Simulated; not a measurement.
# Cr2C2Cl6, PBE with on-site exact exchange: a self-consistent calculation at fixed positions

Program: an electronic-structure code (development build), plane waves with its own PAW datasets. The cell is a known structure type with other elements put in, at an estimated volume. It was generated, and needn't be a real material.

## Input

Lengths are in Å, energies in eV and positions fractional. Keys for the starting density, mixing and convergence are left out.

```yaml
crystal:
  lattice:
    - [6.22006836, 0.0, 0.0]
    - [-3.11003369, 5.38673693, 0.0]
    - [-3.11003369, 1.79557931, 6.79848233]
  atoms:
    - { symbol: Cr, position: [0.0, 0.0, 0.0] }
    - { symbol: Cr, position: [0.5, 0.5, 0.5] }
    - { symbol: C, position: [0.25, 0.75, 0.75] }
    - { symbol: C, position: [0.75, 0.25, 0.25] }
    - { symbol: Cl, position: [0.5192, 0.75, 0.75] }
    - { symbol: Cl, position: [0.25, 0.0192, 0.75] }
    - { symbol: Cl, position: [0.9808, 0.4808, 0.75] }
    - { symbol: Cl, position: [0.4808, 0.25, 0.25] }
    - { symbol: Cl, position: [0.75, 0.9808, 0.25] }
    - { symbol: Cl, position: [0.0192, 0.5192, 0.25] }
kpoints:
  mp_grid: { grid: [4, 4, 3], shift: [0.0, 0.0, 0.5] }
magnetization:
  spin_polarized: true
scf:
  occupations: { method: fermi_dirac }
hamiltonian:
  pseudopotentials: { kind: paw }
  xc: pbe
  hubbard:
    projectors: all-electron-ortho-atomic
    sites: [{ species: Cr, l: d, exx: { coeff: 0.18 } }]
basis:
  ecutwfc: 420
```

## Result

- Free energy: -13719.5807 eV per cell, -1371.9581 eV per atom (its zero depends on the PAW datasets)
- Energy extrapolated to zero smearing: -13719.5568 eV per cell
- Valence electrons: 78
- k-points at the start of the run: 17
- Spin: collinear
- Total spin moment of the cell: about 10.0 μB

Electrons near each atom are the smooth valence density's integral over a sphere (radii in Å: Cr 1.40, C 1.06, Cl 1.28). The spheres may overlap, only waves up to 11 Å⁻¹ are summed, and the values aren't ionic charges. The spin moments are the program's own, from other spheres that don't overlap.

| Atom | Electrons | Spin moment, μB |
|---|---|---|
| Cr 1 | 12.79 | 4.35 |
| Cr 2 | 12.79 | 4.35 |
| C 3 | 4.48 | -0.02 |
| C 4 | 4.48 | -0.02 |
| Cl 5 | 6.49 | 0.01 |
| Cl 6 | 6.49 | 0.01 |
| Cl 7 | 6.49 | 0.01 |
| Cl 8 | 6.49 | 0.01 |
| Cl 9 | 6.49 | 0.01 |
| Cl 10 | 6.49 | 0.01 |

Long-wave Fourier components of the smooth valence density, as its integral over the cell times exp(-iG·r), in electrons:

| h k l | d, Å | Re | Im |
|---|---|---|---|
| 0 1 1 | 4.763 | 8.92 | 0.00 |
| 1 0 -1 | 4.763 | 8.92 | 0.00 |
| 1 -1 0 | 4.763 | 8.92 | 0.00 |
| 0 1 -1 | 3.703 | 33.2 | 0.00 |
| 1 -1 -2 | 3.703 | 33.2 | 0.00 |
| 1 0 1 | 3.703 | 33.2 | 0.00 |
| 0 0 2 | 3.399 | -8.20 | 0.00 |
| 1 1 0 | 3.110 | 15.4 | 0.00 |
| 1 -2 -1 | 3.110 | 15.4 | 0.00 |
| 2 -1 -1 | 3.110 | 15.4 | 0.00 |
| 1 1 -1 | 2.828 | -14.2 | 0.00 |
| 1 -2 0 | 2.828 | 14.2 | 0.00 |
| 1 -2 -2 | 2.828 | -14.2 | 0.00 |
| 2 -1 -2 | 2.828 | 14.2 | 0.00 |

This state isn't known to be the ground state.
